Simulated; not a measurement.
# TeAg2Nb3S6, r2SCAN: a self-consistent calculation at fixed positions

Program: an electronic-structure code (development build), plane waves with its own PAW datasets. The cell is a known structure type with other elements put in, at an estimated volume. It was generated, and needn't be a real material.

## Input

Lengths are in Å, energies in eV and positions fractional. Keys for the starting density, mixing and convergence are left out.

```yaml
crystal:
  lattice:
    - [2.807772, 4.863204, 0.0]
    - [-2.807772, 4.863204, 0.0]
    - [0.0, 0.0, 8.142017]
  atoms:
    - { symbol: Te, position: [0.0, 0.0, 0.0] }
    - { symbol: Ag, position: [0.3333, 0.3334, 0.0] }
    - { symbol: Ag, position: [0.6667, 0.6666, 0.0] }
    - { symbol: Nb, position: [0.3409, 0.6591, 0.5] }
    - { symbol: Nb, position: [0.6591, 0.0, 0.5] }
    - { symbol: Nb, position: [0.0, 0.3409, 0.5] }
    - { symbol: S, position: [0.6667, 0.6666, 0.3153] }
    - { symbol: S, position: [0.6666, 0.6667, 0.6847] }
    - { symbol: S, position: [0.3333, 0.3334, 0.3153] }
    - { symbol: S, position: [0.3333, 0.3333, 0.6847] }
    - { symbol: S, position: [0.0, 0.0, 0.3254] }
    - { symbol: S, position: [0.0, 0.0, 0.6746] }
kpoints:
  mp_grid: { grid: [4, 4, 3], shift: [0.0, 0.0, 0.0] }
magnetization:
  spin_polarized: false
scf:
  occupations: { method: fermi_dirac }
  lower_state_search: "off"
hamiltonian:
  pseudopotentials: { kind: paw }
  xc: r2scan
total_charge: 1
basis:
  ecutwfc: 500
```

## Result

- Free energy: -41351.0447 eV per cell, -3445.9204 eV per atom (its zero depends on the PAW datasets)
- Energy extrapolated to zero smearing: -41350.9381 eV per cell
- Valence electrons: 128
- k-points at the start of the run: 17
- Spin: not polarised

Electrons near each atom are the smooth valence density's integral over a sphere (radii in Å: Te 1.40, Ag 1.40, Nb 1.40, S 1.32). The spheres may overlap, only waves up to 11 Å⁻¹ are summed, and the values aren't ionic charges.

| Atom | Electrons |
|---|---|
| Te 1 | 13.91 |
| Ag 2 | 17.88 |
| Ag 3 | 17.88 |
| Nb 4 | 11.77 |
| Nb 5 | 11.77 |
| Nb 6 | 11.77 |
| S 7 | 5.63 |
| S 8 | 5.63 |
| S 9 | 5.63 |
| S 10 | 5.63 |
| S 11 | 5.64 |
| S 12 | 5.64 |

Long-wave Fourier components of the smooth valence density, as its integral over the cell times exp(-iG·r), in electrons:

| h k l | d, Å | Re | Im |
|---|---|---|---|
| 0 0 1 | 8.142 | 1.76 | 0.00 |
| 1 1 0 | 4.863 | -4.24 | 0.00 |
| 1 0 0 | 4.863 | -4.24 | 0.00 |
| 0 1 0 | 4.863 | -4.26 | 0.00 |
| 1 1 1 | 4.175 | -3.10 | 0.00 |
| 1 1 -1 | 4.175 | -3.10 | 0.00 |
| 1 0 1 | 4.175 | -3.10 | 0.00 |
| 1 0 -1 | 4.175 | -3.10 | 0.00 |
| 0 1 1 | 4.175 | -3.12 | 0.00 |
| 0 1 -1 | 4.175 | -3.12 | 0.00 |
| 0 0 2 | 4.071 | 53.3 | 0.00 |
| 1 0 2 | 3.122 | -3.30 | 0.00 |
| 1 0 -2 | 3.122 | -3.30 | 0.00 |
| 1 1 2 | 3.122 | -3.30 | 0.00 |

This state isn't known to be the ground state.
